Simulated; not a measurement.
# Be8Fe4, r2SCAN: a self-consistent calculation at fixed positions

Program: an electronic-structure code (development build), plane waves with its own PAW datasets. The cell is strained, with displaced atoms. It was generated, and needn't be a real material.

## Input

Lengths are in Å, energies in eV and positions fractional. Keys for the starting density, mixing and convergence are left out.

```yaml
crystal:
  lattice:
    - [4.361858, -0.035858, 0.058439]
    - [-2.211983, 3.74699, -0.156072]
    - [0.095082, -0.238323, 6.744155]
  atoms:
    - { symbol: Be, position: [0.836527, 0.612036, 0.256694] }
    - { symbol: Be, position: [0.272505, 0.879446, 0.730854] }
    - { symbol: Be, position: [0.296677, 0.157074, 0.246311] }
    - { symbol: Be, position: [0.159249, 0.317229, 0.723953] }
    - { symbol: Be, position: [0.832315, 0.123526, 0.268211] }
    - { symbol: Be, position: [0.625813, 0.807659, 0.749055] }
    - { symbol: Be, position: [0.06174, 0.007188, 0.002449] }
    - { symbol: Be, position: [0.010491, 0.039104, 0.488275] }
    - { symbol: Fe, position: [0.283983, 0.635292, 0.077058] }
    - { symbol: Fe, position: [0.700934, 0.35207, 0.583586] }
    - { symbol: Fe, position: [0.270312, 0.632734, 0.45094] }
    - { symbol: Fe, position: [0.704826, 0.347834, 0.934613] }
kpoints:
  mp_grid: { grid: [5, 5, 3], shift: [0.0, 0.5, 0.5] }
magnetization:
  spin_polarized: false
scf:
  occupations: { method: fermi_dirac }
  lower_state_search: "off"
hamiltonian:
  pseudopotentials: { kind: paw }
  xc: r2scan
basis:
  ecutwfc: 500
```

## Result

- Free energy: -18686.4810 eV per cell, -1557.2068 eV per atom (its zero depends on the PAW datasets)
- Energy extrapolated to zero smearing: -18686.2732 eV per cell
- Valence electrons: 80
- k-points at the start of the run: 38
- Spin: not polarised

Electrons near each atom are the smooth valence density's integral over a sphere (radii in Å: Be 1.31, Fe 1.40). The spheres may overlap, only waves up to 11 Å⁻¹ are summed, and the values aren't ionic charges.

| Atom | Electrons |
|---|---|
| Be 1 | 2.47 |
| Be 2 | 2.71 |
| Be 3 | 2.56 |
| Be 4 | 2.59 |
| Be 5 | 2.54 |
| Be 6 | 2.46 |
| Be 7 | 2.35 |
| Be 8 | 2.66 |
| Fe 9 | 15.89 |
| Fe 10 | 16.05 |
| Fe 11 | 16.14 |
| Fe 12 | 15.90 |

Long-wave Fourier components of the smooth valence density, as its integral over the cell times exp(-iG·r), in electrons:

| h k l | d, Å | Re | Im |
|---|---|---|---|
| 0 0 1 | 6.730 | -0.94 | 1.79 |
| 1 -1 0 | 3.787 | -28.9 | -0.17 |
| 1 0 0 | 3.738 | -9.46 | -1.61 |
| 0 1 0 | 3.722 | -28.9 | -2.12 |
| 1 -1 1 | 3.386 | 14.9 | -2.21 |
| 0 0 2 | 3.365 | 28.0 | -4.87 |
| 0 1 -1 | 3.357 | -14.0 | -0.74 |
| 1 0 -1 | 3.284 | 17.1 | 4.02 |
| 1 0 1 | 3.252 | -18.9 | -1.03 |
| 1 -1 -1 | 3.221 | -14.1 | 0.33 |
| 0 1 1 | 3.166 | 14.7 | -1.09 |
| 1 -1 2 | 2.592 | -15.1 | 3.02 |
| 0 1 -2 | 2.587 | -17.5 | -2.00 |
| 1 0 -2 | 2.516 | -3.74 | -4.11 |

This state isn't known to be the ground state.
